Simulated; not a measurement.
# Se8Lu4Cd2, a composed functional: a self-consistent calculation at fixed positions

Program: an electronic-structure code (development build), plane waves with its own PAW datasets. The cell is a known structure type with other elements put in, at an estimated volume, with no exact symmetry. It was generated, and needn't be a real material.

## Input

Lengths are in Å, energies in eV and positions fractional. Keys for the starting density, mixing and convergence are left out.

```yaml
crystal:
  lattice:
    - [-0.07103086, 5.7497469, 5.67034691]
    - [6.03146979, -0.23719746, 5.83651351]
    - [5.86743063, 5.75187535, -0.07315931]
  atoms:
    - { symbol: Se, position: [0.379278, 0.351543, 0.375988] }
    - { symbol: Se, position: [0.390289, 0.822948, 0.881262] }
    - { symbol: Se, position: [0.39473, 0.398274, 0.832602] }
    - { symbol: Se, position: [0.841191, 0.331416, 0.897888] }
    - { symbol: Se, position: [0.845902, 0.386974, 0.38537] }
    - { symbol: Se, position: [0.824624, 0.893977, 0.896686] }
    - { symbol: Se, position: [0.405035, 0.813905, 0.394711] }
    - { symbol: Se, position: [0.867194, 0.900816, 0.381403] }
    - { symbol: Lu, position: [0.697064, 0.608378, 0.576917] }
    - { symbol: Lu, position: [0.115897, 0.616517, 0.629795] }
    - { symbol: Lu, position: [0.679571, 0.592833, 0.094334] }
    - { symbol: Lu, position: [0.584836, 0.128456, 0.632318] }
    - { symbol: Cd, position: [0.991534, 0.008035, 0.978137] }
    - { symbol: Cd, position: [0.212766, 0.26805, 0.238306] }
kpoints:
  mp_grid: { grid: [3, 3, 3], shift: [0.0, 0.5, 0.5] }
magnetization:
  spin_polarized: false
scf:
  occupations: { method: fermi_dirac, width: 0.0343 }
  lower_state_search: "off"
hamiltonian:
  pseudopotentials: { kind: paw }
  xc: { exchange: r2scan, correlation: pbesol }
basis:
  ecutwfc: 500
```

## Result

- Free energy: -119469.6874 eV per cell, -8533.5491 eV per atom (its zero depends on the PAW datasets)
- Energy extrapolated to zero smearing: -119469.6874 eV per cell
- Valence electrons: 268
- k-points at the start of the run: 14
- Spin: not polarised

Electrons near each atom are the smooth valence density's integral over a sphere (radii in Å: Se 1.40, Lu 1.40, Cd 1.40). The spheres may overlap, only waves up to 11 Å⁻¹ are summed, and the values aren't ionic charges.

| Atom | Electrons |
|---|---|
| Se 1 | 15.13 |
| Se 2 | 15.06 |
| Se 3 | 15.12 |
| Se 4 | 15.27 |
| Se 5 | 15.35 |
| Se 6 | 15.20 |
| Se 7 | 15.07 |
| Se 8 | 15.14 |
| Lu 9 | 22.82 |
| Lu 10 | 22.61 |
| Lu 11 | 22.72 |
| Lu 12 | 22.67 |
| Cd 13 | 18.88 |
| Cd 14 | 18.63 |

Long-wave Fourier components of the smooth valence density, as its integral over the cell times exp(-iG·r), in electrons:

| h k l | d, Å | Re | Im |
|---|---|---|---|
| 0 1 0 | 7.008 | -24.8 | 8.12 |
| 0 0 1 | 6.757 | -15.1 | 16.8 |
| 1 0 0 | 6.745 | -10.6 | 33.1 |
| 1 1 1 | 6.641 | -8.95 | -12.8 |
| 0 1 1 | 5.981 | 6.19 | 1.94 |
| 1 0 1 | 5.862 | 7.69 | -2.14 |
| 1 1 0 | 5.786 | -2.59 | 0.07 |
| 1 -1 0 | 4.271 | 27.8 | -3.10 |
| 0 1 -1 | 4.204 | 33.7 | -6.96 |
| 1 2 1 | 4.189 | 32.7 | -9.96 |
| 1 0 -1 | 4.128 | 27.2 | 12.2 |
| 1 1 2 | 4.107 | 31.6 | 4.63 |
| 2 1 1 | 4.037 | 28.6 | 11.3 |
| 0 2 1 | 3.658 | 43.3 | 39.2 |

This state isn't known to be the ground state.
